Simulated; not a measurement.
# P8Si4, r2SCAN: a self-consistent calculation at fixed positions

Program: an electronic-structure code (development build), plane waves with its own PAW datasets. The cell is strained, with displaced atoms. It was generated, and needn't be a real material.

## Input

Lengths are in Å, energies in eV and positions fractional. Keys for the starting density, mixing and convergence are left out.

```yaml
crystal:
  lattice:
    - [5.53618, -0.082932, 0.048068]
    - [-0.082932, 5.501925, -0.064253]
    - [0.048068, -0.064253, 5.640458]
  atoms:
    - { symbol: P, position: [0.398355, 0.363392, 0.440593] }
    - { symbol: P, position: [0.105209, 0.59702, 0.890912] }
    - { symbol: P, position: [0.882334, 0.150327, 0.614677] }
    - { symbol: P, position: [0.569201, 0.948529, 0.129787] }
    - { symbol: P, position: [0.598745, 0.611575, 0.651227] }
    - { symbol: P, position: [0.938729, 0.371822, 0.138393] }
    - { symbol: P, position: [0.156899, 0.886845, 0.371916] }
    - { symbol: P, position: [0.390535, 0.097551, 0.87189] }
    - { symbol: Si, position: [0.05236, 0.977315, 0.977626] }
    - { symbol: Si, position: [0.492068, 0.036598, 0.47948] }
    - { symbol: Si, position: [0.510581, 0.500816, 0.010851] }
    - { symbol: Si, position: [0.998059, 0.519467, 0.505654] }
kpoints:
  mp_grid: { grid: [3, 4, 3], shift: [0.5, 0.5, 0.5] }
magnetization:
  spin_polarized: false
scf:
  occupations: { method: fermi_dirac }
  lower_state_search: "off"
hamiltonian:
  pseudopotentials: { kind: paw }
  xc: r2scan
basis:
  ecutwfc: 500
```

## Result

- Free energy: -8624.8739 eV per cell, -718.7395 eV per atom (its zero depends on the PAW datasets)
- Energy extrapolated to zero smearing: -8624.8408 eV per cell
- Valence electrons: 56
- k-points at the start of the run: 18
- Spin: not polarised

Electrons near each atom are the smooth valence density's integral over a sphere (radii in Å: P 1.39, Si 1.40). The spheres may overlap, only waves up to 11 Å⁻¹ are summed, and the values aren't ionic charges.

| Atom | Electrons |
|---|---|
| P 1 | 5.33 |
| P 2 | 5.19 |
| P 3 | 4.78 |
| P 4 | 5.21 |
| P 5 | 5.02 |
| P 6 | 4.98 |
| P 7 | 4.96 |
| P 8 | 5.43 |
| Si 9 | 4.03 |
| Si 10 | 4.83 |
| Si 11 | 3.59 |
| Si 12 | 4.07 |

Long-wave Fourier components of the smooth valence density, as its integral over the cell times exp(-iG·r), in electrons:

| h k l | d, Å | Re | Im |
|---|---|---|---|
| 0 0 1 | 5.639 | -0.65 | 0.86 |
| 1 0 0 | 5.534 | -1.25 | -3.12 |
| 0 1 0 | 5.499 | 0.61 | -2.41 |
| 1 0 1 | 3.983 | 0.13 | -1.05 |
| 0 1 -1 | 3.982 | 0.95 | 3.05 |
| 1 -1 0 | 3.960 | -3.44 | -1.66 |
| 1 0 -1 | 3.917 | 1.57 | -0.31 |
| 0 1 1 | 3.893 | 0.35 | -0.36 |
| 1 1 0 | 3.844 | -1.15 | -0.98 |
| 1 -1 1 | 3.285 | -2.09 | 2.38 |
| 1 -1 -1 | 3.198 | -1.97 | -1.65 |
| 1 1 -1 | 3.182 | -1.90 | -1.12 |
| 1 1 1 | 3.170 | -2.09 | 0.28 |
| 0 0 2 | 2.819 | 4.30 | -0.07 |

This state isn't known to be the ground state.
